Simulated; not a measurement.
# Bi2Cd2I2Se4, a composed functional: a self-consistent calculation at fixed positions

Program: an electronic-structure code (development build), plane waves with its own PAW datasets. The cell is a known structure type with other elements put in, at an estimated volume, with no exact symmetry. It was generated, and needn't be a real material.

## Input

Lengths are in Å, energies in eV and positions fractional. Keys for the starting density, mixing and convergence are left out.

```yaml
crystal:
  lattice:
    - [-0.0167032, 4.27575427, 0.00203926]
    - [7.12725474, -2.16508964, 0.00778206]
    - [0.15004958, -0.00558151, -10.19533837]
  atoms:
    - { symbol: Bi, position: [0.334018, 0.502329, 0.295024] }
    - { symbol: Bi, position: [0.678663, 0.450297, 0.67172] }
    - { symbol: Cd, position: [0.956744, 0.989746, 0.500284] }
    - { symbol: Cd, position: [0.026979, 0.033942, 0.011134] }
    - { symbol: I, position: [0.356968, 0.729781, 0.919548] }
    - { symbol: I, position: [0.625947, 0.297158, 0.06028] }
    - { symbol: Se, position: [0.986462, 0.852077, 0.308659] }
    - { symbol: Se, position: [0.019667, 0.156716, 0.758719] }
    - { symbol: Se, position: [0.36762, 0.754876, 0.541655] }
    - { symbol: Se, position: [0.702979, 0.269721, 0.44167] }
kpoints:
  mp_grid: { grid: [5, 3, 2], shift: [0.0, 0.0, 0.5] }
magnetization:
  spin_polarized: false
scf:
  occupations: { method: fermi_dirac }
  lower_state_search: "off"
hamiltonian:
  pseudopotentials: { kind: paw }
  xc: { exchange: { rpw86: 0.57, b88: 0.43 }, correlation: lyp }
basis:
  ecutwfc: 420
```

## Result

- Free energy: -78539.3777 eV per cell, -7853.9378 eV per atom (its zero depends on the PAW datasets)
- Energy extrapolated to zero smearing: -78539.3615 eV per cell
- Valence electrons: 168
- k-points at the start of the run: 15
- Spin: not polarised

Electrons near each atom are the smooth valence density's integral over a sphere (radii in Å: Bi 1.40, Cd 1.40, I 1.40, Se 1.40). The spheres may overlap, only waves up to 11 Å⁻¹ are summed, and the values aren't ionic charges.

| Atom | Electrons |
|---|---|
| Bi 1 | 12.56 |
| Bi 2 | 12.60 |
| Cd 3 | 18.95 |
| Cd 4 | 18.60 |
| I 5 | 15.07 |
| I 6 | 15.12 |
| Se 7 | 15.10 |
| Se 8 | 14.89 |
| Se 9 | 14.94 |
| Se 10 | 14.99 |

Long-wave Fourier components of the smooth valence density, as its integral over the cell times exp(-iG·r), in electrons:

| h k l | d, Å | Re | Im |
|---|---|---|---|
| 0 0 1 | 10.195 | -15.4 | -1.02 |
| 0 1 0 | 7.118 | 20.2 | -6.13 |
| 0 1 1 | 5.874 | 6.40 | -7.18 |
| 0 1 -1 | 5.800 | -3.43 | -10.3 |
| 0 0 2 | 5.098 | 33.5 | 9.53 |
| 0 1 2 | 4.171 | 15.1 | 8.21 |
| 0 1 -2 | 4.118 | 40.7 | -4.32 |
| 1 -1 0 | 4.104 | 18.3 | 3.98 |
| 1 0 0 | 4.086 | 17.7 | 3.31 |
| 1 -1 -1 | 3.813 | 16.4 | 2.55 |
| 1 -1 1 | 3.800 | -10.8 | -6.24 |
| 1 0 1 | 3.797 | -2.07 | -12.1 |
| 1 0 -1 | 3.789 | -4.24 | -10.8 |
| 0 2 0 | 3.559 | -7.80 | 8.55 |

This state isn't known to be the ground state.
